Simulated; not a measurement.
# DyRu2Si2, PBE: a self-consistent calculation at fixed positions

Program: an electronic-structure code (development build), plane waves with its own PAW datasets. The cell is strained, with displaced atoms. It was generated, and needn't be a real material.

## Input

Lengths are in Å, energies in eV and positions fractional. Keys for the starting density, mixing and convergence are left out.

```yaml
crystal:
  lattice:
    - [0.086011, 4.110895, -0.101263]
    - [4.077996, 0.086011, -0.001321]
    - [2.083506, 2.213664, -4.815148]
  atoms:
    - { symbol: Dy, position: [0.024667, 0.939394, 0.001638] }
    - { symbol: Ru, position: [0.73451, 0.191244, 0.556819] }
    - { symbol: Ru, position: [0.317796, 0.738098, 0.467447] }
    - { symbol: Si, position: [0.343892, 0.334854, 0.254402] }
    - { symbol: Si, position: [0.673001, 0.616254, 0.675236] }
kpoints:
  mp_grid: { grid: [5, 5, 4], shift: [0.0, 0.0, 0.0] }
magnetization:
  spin_polarized: true
scf:
  occupations: { method: tetrahedron }
hamiltonian:
  pseudopotentials: { kind: paw }
  xc: pbe
basis:
  ecutwfc: 420
```

## Result

- Free energy: -23636.4275 eV per cell, -4727.2855 eV per atom (its zero depends on the PAW datasets)
- Valence electrons: 60
- k-points at the start of the run: 51
- Spin: collinear
- Total spin moment of the cell: about 4.7 μB

Electrons near each atom are the smooth valence density's integral over a sphere (radii in Å: Dy 1.40, Ru 1.40, Si 1.40). The spheres may overlap, only waves up to 11 Å⁻¹ are summed, and the values aren't ionic charges. The spin moments are the program's own, from other spheres that don't overlap.

| Atom | Electrons | Spin moment, μB |
|---|---|---|
| Dy 1 | 17.87 | 4.68 |
| Ru 2 | 15.84 | 0.00 |
| Ru 3 | 15.75 | 0.00 |
| Si 4 | 3.95 | -0.01 |
| Si 5 | 4.89 | 0.00 |

Long-wave Fourier components of the smooth valence density, as its integral over the cell times exp(-iG·r), in electrons:

| h k l | d, Å | Re | Im |
|---|---|---|---|
| 0 0 1 | 4.760 | -9.97 | 1.49 |
| 1 0 1 | 3.838 | 11.4 | -2.78 |
| 0 1 0 | 3.748 | 14.5 | 5.81 |
| 0 1 1 | 3.745 | 14.6 | 4.92 |
| 1 0 0 | 3.704 | 6.51 | -1.14 |
| 1 1 1 | 2.955 | -4.89 | 3.79 |
| 1 -1 0 | 2.833 | -4.77 | 0.39 |
| 1 0 2 | 2.572 | 16.6 | -3.04 |
| 1 1 2 | 2.550 | 26.7 | 0.59 |
| 0 1 -1 | 2.505 | 4.76 | 2.19 |
| 0 1 2 | 2.503 | 4.65 | 3.98 |
| 1 1 0 | 2.472 | 24.5 | 3.12 |
| 1 -1 1 | 2.472 | 22.9 | -12.5 |
| 1 0 -1 | 2.453 | 19.5 | -2.55 |

This state isn't known to be the ground state. An open f shell has many self-consistent states, and a run often ends in a higher one.
